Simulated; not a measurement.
# Cd2Sb4Sr, PBE0: a self-consistent calculation at fixed positions

Program: an electronic-structure code (development build), plane waves with its own PAW datasets. The cell is a crystal's, with a point defect. It was generated, and needn't be a real material.

## Input

Lengths are in Å, energies in eV and positions fractional. Keys for the starting density, mixing and convergence are left out.

```yaml
crystal:
  lattice:
    - [6.266928, 3.599325, 0.025376]
    - [-2.076103, 3.577029, 0.017475]
    - [2.095201, 1.235163, 6.487509]
  atoms:
    - { symbol: Cd, position: [0.998247, 0.006072, 0.016788] }
    - { symbol: Cd, position: [0.53789, 0.480432, 0.007331] }
    - { symbol: Sb, position: [0.292902, 0.518932, 0.745645] }
    - { symbol: Sb, position: [0.751561, 0.962689, 0.74502] }
    - { symbol: Sb, position: [0.276247, 0.023224, 0.27068] }
    - { symbol: Sb, position: [0.725091, 0.583034, 0.229015] }
    - { symbol: Sr, position: [0.090868, 0.521944, 0.444631] }
kpoints:
  mp_grid: { grid: [2, 3, 2], shift: [0, 0, 0] }
magnetization:
  spin_polarized: false
scf:
  occupations: { method: cold, width: 0.0217 }
hamiltonian:
  pseudopotentials: { kind: paw }
  xc: pbe0
basis:
  ecutwfc: 420
```

## Result

The hybrid ran on the mesh above. Its free energy and density were then corrected to a 3×4×3 mesh, by adding the change that a PBE run showed between the two meshes.

- Free energy: -46008.3302 eV per cell, -6572.6186 eV per atom (its zero depends on the PAW datasets)
- Valence electrons: 110
- k-points at the start of the run: 8
- Spin: not polarised

Electrons near each atom are the smooth valence density's integral over a sphere (radii in Å: Cd 1.40, Sb 1.40, Sr 1.40). The spheres may overlap, only waves up to 11 Å⁻¹ are summed, and the values aren't ionic charges.

| Atom | Electrons |
|---|---|
| Cd 1 | 18.77 |
| Cd 2 | 19.04 |
| Sb 3 | 12.96 |
| Sb 4 | 13.03 |
| Sb 5 | 13.40 |
| Sb 6 | 13.15 |
| Sr 7 | 8.48 |

Long-wave Fourier components of the smooth valence density, as its integral over the cell times exp(-iG·r), in electrons:

| h k l | d, Å | Re | Im |
|---|---|---|---|
| 1 0 0 | 6.758 | -0.17 | 0.46 |
| 0 0 1 | 6.479 | 27.7 | -5.36 |
| 1 0 1 | 5.819 | -7.36 | 9.04 |
| 0 1 0 | 4.136 | -4.92 | 6.06 |
| 1 0 -1 | 4.019 | -2.99 | 11.9 |
| 2 0 1 | 3.557 | 19.2 | -5.28 |
| 1 -1 0 | 3.539 | 33.8 | -0.52 |
| 1 1 0 | 3.516 | 20.3 | 1.57 |
| 0 1 1 | 3.499 | 2.70 | -2.83 |
| 0 1 -1 | 3.473 | 2.48 | -1.83 |
| 1 0 2 | 3.434 | 16.5 | 2.34 |
| 2 0 0 | 3.379 | -7.02 | -5.81 |
| 1 1 1 | 3.373 | -3.12 | 1.22 |
| 1 -1 1 | 3.369 | -2.48 | -9.31 |

This state isn't known to be the ground state.
